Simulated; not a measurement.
# Al2HgSe4, a composed functional: a self-consistent calculation at fixed positions

Program: an electronic-structure code (development build), plane waves with its own PAW datasets. The cell is strained, with displaced atoms. It was generated, and needn't be a real material.

## Input

Lengths are in Å, energies in eV and positions fractional. Keys for the starting density, mixing and convergence are left out.

```yaml
crystal:
  lattice:
    - [0.023368, 5.610612, -0.110093]
    - [5.663205, 0.023368, -0.009574]
    - [2.852293, 2.920563, -5.410378]
  atoms:
    - { symbol: Al, position: [0.750961, 0.24795, 0.484838] }
    - { symbol: Hg, position: [0.997558, 0.996124, 0.990414] }
    - { symbol: Se, position: [0.403486, 0.428093, 0.720065] }
    - { symbol: Se, position: [0.609003, 0.144189, 0.258119] }
    - { symbol: Se, position: [0.880681, 0.878789, 0.712654] }
    - { symbol: Se, position: [0.117193, 0.572403, 0.265359] }
    - { symbol: Al, position: [0.508269, 0.506862, 0.993055] }
kpoints:
  mp_grid: { grid: [4, 4, 4], shift: [0.5, 0.0, 0.0] }
magnetization:
  spin_polarized: false
scf:
  occupations: { method: fermi_dirac, width: 0.0122 }
  lower_state_search: "off"
hamiltonian:
  pseudopotentials: { kind: paw }
  xc: { exchange: b88, correlation: pbe }
basis:
  ecutwfc: 420
```

## Result

- Free energy: -36860.6183 eV per cell, -5265.8026 eV per atom (its zero depends on the PAW datasets)
- Energy extrapolated to zero smearing: -36860.6183 eV per cell
- Valence electrons: 90
- k-points at the start of the run: 32
- Spin: not polarised

Electrons near each atom are the smooth valence density's integral over a sphere (radii in Å: Al 1.40, Hg 1.40, Se 1.40). The spheres may overlap, only waves up to 11 Å⁻¹ are summed, and the values aren't ionic charges.

| Atom | Electrons |
|---|---|
| Al 1 | 2.58 |
| Hg 2 | 18.68 |
| Se 3 | 15.14 |
| Se 4 | 15.28 |
| Se 5 | 15.22 |
| Se 6 | 15.31 |
| Al 7 | 2.43 |

Long-wave Fourier components of the smooth valence density, as its integral over the cell times exp(-iG·r), in electrons:

| h k l | d, Å | Re | Im |
|---|---|---|---|
| 0 0 1 | 5.348 | 8.96 | 0.38 |
| 1 0 1 | 5.048 | 12.5 | -1.38 |
| 0 1 1 | 5.011 | 7.42 | 3.15 |
| 0 1 0 | 4.998 | 8.70 | -2.37 |
| 1 0 0 | 4.888 | 13.3 | 2.79 |
| 1 1 1 | 4.001 | 15.2 | 5.84 |
| 1 -1 0 | 3.968 | 15.5 | 2.42 |
| 1 1 2 | 3.251 | 18.1 | -42.4 |
| 1 -1 1 | 3.226 | 10.4 | 44.6 |
| 1 1 0 | 3.158 | 16.4 | 43.3 |
| 1 -1 -1 | 3.149 | 11.9 | -45.1 |
| 1 0 2 | 3.063 | 15.5 | 1.91 |
| 0 1 2 | 3.021 | 18.7 | 1.85 |
| 0 1 -1 | 3.013 | 19.2 | -2.03 |

This state isn't known to be the ground state.
